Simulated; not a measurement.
# Sc4As4, r2SCAN: a self-consistent calculation at fixed positions

Program: an electronic-structure code (development build), plane waves with its own PAW datasets. The cell is strained, with displaced atoms. It was generated, and needn't be a real material.

## Input

Lengths are in Å, energies in eV and positions fractional. Keys for the starting density, mixing and convergence are left out.

```yaml
crystal:
  lattice:
    - [-2.622312, 5.340525, 2.784622]
    - [2.647262, -2.685743, 5.625157]
    - [2.760041, 2.751006, -0.023758]
  atoms:
    - { symbol: Sc, position: [0.017518, 0.995966, 0.957995] }
    - { symbol: Sc, position: [0.985199, 0.517379, 0.529914] }
    - { symbol: Sc, position: [0.498655, 0.755137, 0.765688] }
    - { symbol: Sc, position: [0.482717, 0.211229, 0.189421] }
    - { symbol: As, position: [0.235173, 0.374385, 0.815131] }
    - { symbol: As, position: [0.243024, 0.85735, 0.386582] }
    - { symbol: As, position: [0.750938, 0.142292, 0.622228] }
    - { symbol: As, position: [0.812544, 0.62562, 0.139327] }
kpoints:
  mp_grid: { grid: [3, 3, 5], shift: [0.5, 0.0, 0.5] }
magnetization:
  spin_polarized: false
scf:
  occupations: { method: cold, width: 0.0156 }
  lower_state_search: "off"
hamiltonian:
  pseudopotentials: { kind: paw }
  xc: r2scan
basis:
  ecutwfc: 500
```

## Result

- Free energy: -28031.2495 eV per cell, -3503.9062 eV per atom (its zero depends on the PAW datasets)
- Energy extrapolated to zero smearing: -28031.2493 eV per cell
- Valence electrons: 104
- k-points at the start of the run: 23
- Spin: not polarised

Electrons near each atom are the smooth valence density's integral over a sphere (radii in Å: Sc 1.40, As 1.40). The spheres may overlap, only waves up to 11 Å⁻¹ are summed, and the values aren't ionic charges.

| Atom | Electrons |
|---|---|
| Sc 1 | 9.55 |
| Sc 2 | 9.89 |
| Sc 3 | 9.39 |
| Sc 4 | 9.52 |
| As 5 | 14.30 |
| As 6 | 14.47 |
| As 7 | 14.33 |
| As 8 | 14.45 |

Long-wave Fourier components of the smooth valence density, as the integral over the cell of the density times exp(-iG·r), in electrons:

| h k l | d, Å | Re | Im |
|---|---|---|---|
| 0 1 0 | 6.715 | 0.46 | 1.54 |
| 1 0 0 | 6.237 | 7.15 | -2.19 |
| 1 -1 0 | 4.897 | -7.85 | -5.16 |
| 1 1 0 | 4.300 | -4.41 | 2.55 |
| 0 0 1 | 3.729 | -1.73 | 6.03 |
| 1 0 1 | 3.709 | 1.77 | 1.04 |
| 0 2 0 | 3.357 | -4.19 | -3.97 |
| 1 -1 1 | 3.314 | -6.80 | -0.25 |
| 0 1 1 | 3.302 | 7.31 | -2.48 |
| 0 1 -1 | 3.220 | -15.2 | 0.81 |
| 1 1 1 | 3.184 | -15.4 | 3.77 |
| 1 -2 0 | 3.130 | -15.5 | 1.74 |
| 2 0 0 | 3.118 | -12.9 | 6.00 |
| 2 -1 0 | 2.979 | 5.60 | -9.57 |

This state isn't known to be the ground state.
